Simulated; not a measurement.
# Si2Al2Cs, PBE: a self-consistent calculation at fixed positions

Program: an electronic-structure code (development build), plane waves with its own PAW datasets. The cell is a known structure type with other elements put in, at an estimated volume. It was generated, and needn't be a real material.

## Input

Lengths are in Å, energies in eV and positions fractional. Keys for the starting density, mixing and convergence are left out.

```yaml
crystal:
  lattice:
    - [4.373869, 0.0, 0.0]
    - [-2.186935, 3.787886, 0.0]
    - [0.0, 0.0, 6.861605]
  atoms:
    - { symbol: Si, position: [0.3333, 0.6667, 0.2599] }
    - { symbol: Si, position: [0.6667, 0.3333, 0.7401] }
    - { symbol: Al, position: [0.3333, 0.6667, 0.6444] }
    - { symbol: Al, position: [0.6667, 0.3333, 0.3556] }
    - { symbol: Cs, position: [0.0, 0.0, 0.0] }
kpoints:
  mp_grid: { grid: [5, 5, 3], shift: [0.0, 0.0, 0.5] }
magnetization:
  spin_polarized: false
scf:
  occupations: { method: fermi_dirac }
  lower_state_search: "off"
hamiltonian:
  pseudopotentials: { kind: paw }
  xc: pbe
basis:
  ecutwfc: 420
```

## Result

- Free energy: -8015.0793 eV per cell, -1603.0159 eV per atom (its zero depends on the PAW datasets)
- Energy extrapolated to zero smearing: -8015.0225 eV per cell
- Valence electrons: 23
- k-points at the start of the run: 24
- Spin: not polarised

Electrons near each atom are the smooth valence density's integral over a sphere (radii in Å: Si 1.40, Al 1.40, Cs 1.40). The spheres may overlap, only waves up to 11 Å⁻¹ are summed, and the values aren't ionic charges.

| Atom | Electrons |
|---|---|
| Si 1 | 3.30 |
| Si 2 | 3.30 |
| Al 3 | 2.02 |
| Al 4 | 2.02 |
| Cs 5 | 6.84 |

Long-wave Fourier components of the smooth valence density, as its integral over the cell times exp(-iG·r), in electrons:

| h k l | d, Å | Re | Im |
|---|---|---|---|
| 0 0 1 | 6.862 | 4.05 | 0.00 |
| 0 1 0 | 3.788 | 1.48 | 0.00 |
| 1 0 0 | 3.788 | 1.48 | 0.00 |
| 1 -1 0 | 3.788 | 1.47 | 0.00 |
| 0 0 2 | 3.431 | 0.34 | 0.00 |
| 0 1 1 | 3.316 | 5.63 | 0.00 |
| 0 1 -1 | 3.316 | 2.65 | 0.00 |
| 1 0 1 | 3.316 | 2.65 | 0.00 |
| 1 0 -1 | 3.316 | 5.63 | 0.00 |
| 1 -1 1 | 3.316 | 5.63 | 0.00 |
| 1 -1 -1 | 3.316 | 2.65 | 0.00 |
| 0 1 2 | 2.543 | 2.73 | 0.00 |
| 0 1 -2 | 2.543 | 2.50 | 0.00 |
| 1 0 2 | 2.543 | 2.50 | 0.00 |

This state isn't known to be the ground state.
